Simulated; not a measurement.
# SnCl, r2SCANh: a self-consistent calculation at fixed positions

Program: an electronic-structure code (development build), plane waves with its own PAW datasets. The cell is a known structure type with other elements put in, then strained and with its atoms displaced. It was generated, and needn't be a real material.

## Input

Lengths are in Å, energies in eV and positions fractional. Keys for the starting density, mixing and convergence are left out.

```yaml
crystal:
  lattice:
    - [0.061705, 2.915302, 2.924142]
    - [3.089689, -0.039408, 3.025255]
    - [3.048459, 2.975186, 0.001821]
  atoms:
    - { symbol: Sn, position: [0.04426, 0.044803, 0.924037] }
    - { symbol: Cl, position: [0.518228, 0.418101, 0.525991] }
kpoints:
  mp_grid: { grid: [4, 3, 3], shift: [0, 0, 0] }
magnetization:
  spin_polarized: false
scf:
  occupations: { method: cold, width: 0.0537 }
hamiltonian:
  pseudopotentials: { kind: paw }
  xc: r2scanh
basis:
  ecutwfc: 500
```

## Result

The hybrid ran on the mesh above. Its free energy and density were then corrected to a 5×5×5 mesh, by adding the change that an r2SCAN run showed between the two meshes.

- Free energy: -7121.9124 eV per cell, -3560.9562 eV per atom (its zero depends on the PAW datasets)
- Valence electrons: 21
- k-points at the start of the run: 19
- Spin: not polarised

Electrons near each atom are the smooth valence density's integral over a sphere (radii in Å: Sn 1.40, Cl 1.28). The spheres may overlap, only waves up to 11 Å⁻¹ are summed, and the values aren't ionic charges.

| Atom | Electrons |
|---|---|
| Sn 1 | 12.05 |
| Cl 2 | 6.24 |

Long-wave Fourier components of the smooth valence density, as its integral over the cell times exp(-iG·r), in electrons:

| h k l | d, Å | Re | Im |
|---|---|---|---|
| 0 1 0 | 3.525 | 5.11 | -4.56 |
| 0 0 1 | 3.461 | 3.95 | 4.79 |
| 1 1 1 | 3.461 | 5.01 | -1.69 |
| 1 0 0 | 3.369 | 4.55 | -1.97 |
| 0 1 1 | 3.037 | 11.3 | 2.82 |
| 1 1 0 | 2.971 | 10.0 | -2.84 |
| 1 0 1 | 2.964 | 11.2 | 0.61 |
| 1 2 1 | 2.161 | 6.72 | -0.81 |
| 0 1 -1 | 2.135 | 5.45 | -2.81 |
| 1 1 2 | 2.129 | 6.97 | 2.31 |
| 1 -1 0 | 2.113 | 6.99 | -0.98 |
| 1 0 -1 | 2.088 | 5.66 | -3.71 |
| 2 1 1 | 2.064 | 6.69 | -1.73 |
| 0 2 1 | 1.843 | 4.06 | -1.18 |

This state isn't known to be the ground state.
